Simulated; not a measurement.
# HSnGaCa, PBE with spin-orbit coupling: a self-consistent calculation at fixed positions

Program: an electronic-structure code (development build), plane waves with its own PAW datasets. The cell is strained, with displaced atoms. It was generated, and needn't be a real material.

## Input

Lengths are in Å, energies in eV and positions fractional. Keys for the starting density, mixing and convergence are left out.

```yaml
crystal:
  lattice:
    - [2.134108, 3.858743, -0.000908]
    - [-2.197989, 3.895625, -0.001111]
    - [0.00023, -0.001321, 4.946579]
  atoms:
    - { symbol: H, position: [0.669576, 0.654145, 0.992019] }
    - { symbol: Sn, position: [0.302768, 0.340054, 0.392384] }
    - { symbol: Ga, position: [0.669976, 0.664328, 0.609382] }
    - { symbol: Ca, position: [0.985565, 0.011209, 0.02656] }
kpoints:
  mp_grid: { grid: [5, 5, 4], shift: [0.0, 0.0, 0.5] }
magnetization:
  noncollinear: true
  spin_orbit: true
scf:
  occupations: { method: fermi_dirac }
hamiltonian:
  pseudopotentials: { kind: paw_fr }
  xc: pbe
basis:
  ecutwfc: 420
```

## Result

- Free energy: -11643.3187 eV per cell, -2910.8297 eV per atom (its zero depends on the PAW datasets)
- Energy extrapolated to zero smearing: -11643.3123 eV per cell
- Valence electrons: 38
- k-points at the start of the run: 50
- Spin: spinor wavefunctions, with every site's spin moment under 0.01 μB

Electrons near each atom are the smooth valence density's integral over a sphere (radii in Å: H 0.66, Sn 1.40, Ga 1.40, Ca 1.40). The spheres may overlap, only waves up to 11 Å⁻¹ are summed, and the values aren't ionic charges.

| Atom | Electrons |
|---|---|
| H 1 | 0.61 |
| Sn 2 | 12.37 |
| Ga 3 | 12.02 |
| Ca 4 | 8.41 |

Long-wave Fourier components of the smooth valence density, as its integral over the cell times exp(-iG·r), in electrons:

| h k l | d, Å | Re | Im |
|---|---|---|---|
| 0 0 1 | 4.947 | -8.94 | -1.20 |
| 1 1 0 | 3.877 | -5.05 | -1.69 |
| 0 1 0 | 3.809 | -4.35 | 0.65 |
| 1 0 0 | 3.755 | -1.93 | 0.96 |
| 1 1 -1 | 3.052 | 3.72 | 1.21 |
| 1 1 1 | 3.050 | 22.0 | -0.09 |
| 0 1 -1 | 3.018 | 21.5 | 0.67 |
| 0 1 1 | 3.017 | 2.73 | -1.63 |
| 1 0 -1 | 2.991 | 20.3 | 2.99 |
| 1 0 1 | 2.990 | 0.74 | -1.09 |
| 0 0 2 | 2.473 | 8.11 | -2.87 |
| 1 2 0 | 2.236 | 18.1 | 0.57 |
| 2 1 0 | 2.203 | 17.5 | 2.24 |
| 1 -1 0 | 2.166 | 17.3 | 1.66 |

This state isn't known to be the ground state.
